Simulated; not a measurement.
# Ge2Pd2Y2, r2SCAN: a self-consistent calculation at fixed positions

Program: an electronic-structure code (development build), plane waves with its own PAW datasets. The cell is a known structure type with other elements put in, at an estimated volume. It was generated, and needn't be a real material.

## Input

Lengths are in Å, energies in eV and positions fractional. Keys for the starting density, mixing and convergence are left out.

```yaml
crystal:
  lattice:
    - [2.152798, 3.728754, 0.0]
    - [-2.152798, 3.728754, 0.0]
    - [0.0, 0.0, 7.135574]
  atoms:
    - { symbol: Ge, position: [0.3333, 0.3334, 0.825] }
    - { symbol: Ge, position: [0.6666, 0.6667, 0.325] }
    - { symbol: Pd, position: [0.3333, 0.3334, 0.25] }
    - { symbol: Pd, position: [0.6666, 0.6667, 0.75] }
    - { symbol: "Y", position: [0.0, 0.0, 0.0341] }
    - { symbol: "Y", position: [0.0, 0.0, 0.5341] }
kpoints:
  mp_grid: { grid: [5, 5, 3], shift: [0.0, 0.0, 0.5] }
magnetization:
  spin_polarized: false
scf:
  occupations: { method: fermi_dirac }
  lower_state_search: "off"
hamiltonian:
  pseudopotentials: { kind: paw }
  xc: r2scan
basis:
  ecutwfc: 500
```

## Result

- Free energy: -30302.5979 eV per cell, -5050.4330 eV per atom (its zero depends on the PAW datasets)
- Energy extrapolated to zero smearing: -30302.5221 eV per cell
- Valence electrons: 86
- k-points at the start of the run: 24
- Spin: not polarised

Electrons near each atom are the smooth valence density's integral over a sphere (radii in Å: Ge 1.40, Pd 1.40, Y 1.40). The spheres may overlap, only waves up to 11 Å⁻¹ are summed, and the values aren't ionic charges.

| Atom | Electrons |
|---|---|
| Ge 1 | 13.22 |
| Ge 2 | 13.22 |
| Pd 3 | 17.56 |
| Pd 4 | 17.56 |
| Y 5 | 8.88 |
| Y 6 | 8.88 |

Long-wave Fourier components of the smooth valence density, as the integral over the cell of the density times exp(-iG·r), in electrons:

| h k l | d, Å | Re | Im |
|---|---|---|---|
| 0 1 0 | 3.729 | -11.4 | 0.01 |
| 1 0 0 | 3.729 | -11.4 | -0.01 |
| 1 1 0 | 3.729 | -11.3 | 0.00 |
| 0 0 2 | 3.568 | -27.4 | 12.0 |
| 0 1 1 | 3.305 | -5.94 | -8.09 |
| 0 1 -1 | 3.305 | 5.94 | -8.09 |
| 1 0 1 | 3.305 | -5.94 | -8.09 |
| 1 0 -1 | 3.305 | 5.94 | -8.09 |
| 1 1 1 | 3.305 | 5.94 | 8.09 |
| 1 1 -1 | 3.305 | -5.94 | 8.09 |
| 0 1 2 | 2.578 | 23.1 | -10.7 |
| 0 1 -2 | 2.578 | 23.1 | 10.7 |
| 1 0 2 | 2.578 | 23.1 | -10.7 |
| 1 0 -2 | 2.578 | 23.1 | 10.7 |

This state isn't known to be the ground state.
